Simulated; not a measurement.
# Th2Te2O2, r2SCAN: a self-consistent calculation at fixed positions

Program: an electronic-structure code (development build), plane waves with its own PAW datasets. The cell is strained, with displaced atoms. It was generated, and needn't be a real material.

## Input

Lengths are in Å, energies in eV and positions fractional. Keys for the starting density, mixing and convergence are left out.

```yaml
crystal:
  lattice:
    - [4.133014, 0.112998, -0.05343]
    - [0.112998, 4.050559, 0.117375]
    - [-0.097701, 0.214632, 7.473541]
  atoms:
    - { symbol: Th, position: [0.267505, 0.244529, 0.152255] }
    - { symbol: Th, position: [0.785471, 0.770002, 0.830732] }
    - { symbol: Te, position: [0.25361, 0.21697, 0.652996] }
    - { symbol: Te, position: [0.750578, 0.773404, 0.348197] }
    - { symbol: O, position: [0.755369, 0.285656, 0.0068] }
    - { symbol: O, position: [0.22499, 0.746399, 0.99861] }
kpoints:
  mp_grid: { grid: [4, 5, 3], shift: [0.0, 0.5, 0.5] }
magnetization:
  spin_polarized: false
scf:
  occupations: { method: fermi_dirac }
  lower_state_search: "off"
hamiltonian:
  pseudopotentials: { kind: paw }
  xc: r2scan
basis:
  ecutwfc: 500
```

## Result

- Free energy: -41626.9163 eV per cell, -6937.8194 eV per atom (its zero depends on the PAW datasets)
- Energy extrapolated to zero smearing: -41626.9161 eV per cell
- Valence electrons: 68
- k-points at the start of the run: 31
- Spin: not polarised

Electrons near each atom are the smooth valence density's integral over a sphere (radii in Å: Th 1.40, Te 1.40, O 0.95). The spheres may overlap, only waves up to 11 Å⁻¹ are summed, and the values aren't ionic charges.

| Atom | Electrons |
|---|---|
| Th 1 | 8.64 |
| Th 2 | 8.66 |
| Te 3 | 14.37 |
| Te 4 | 14.34 |
| O 5 | 5.82 |
| O 6 | 5.85 |

Long-wave Fourier components of the smooth valence density, as its integral over the cell times exp(-iG·r), in electrons:

| h k l | d, Å | Re | Im |
|---|---|---|---|
| 0 0 1 | 7.462 | 5.02 | 0.40 |
| 1 0 0 | 4.127 | 1.48 | -0.03 |
| 0 1 0 | 4.041 | 3.86 | 0.21 |
| 0 0 2 | 3.731 | -2.40 | -0.79 |
| 1 0 -1 | 3.656 | -8.10 | -1.87 |
| 0 1 1 | 3.644 | 5.49 | 0.50 |
| 1 0 1 | 3.569 | 10.8 | 0.71 |
| 0 1 -1 | 3.469 | -11.5 | -1.49 |
| 1 1 0 | 2.972 | -16.9 | 0.91 |
| 0 1 2 | 2.825 | -25.6 | -0.60 |
| 1 -1 0 | 2.809 | 15.4 | -2.97 |
| 1 0 -2 | 2.808 | 22.9 | -1.64 |
| 1 1 1 | 2.783 | 16.6 | 0.36 |
| 1 1 -1 | 2.740 | 13.3 | 0.68 |

This state isn't known to be the ground state.
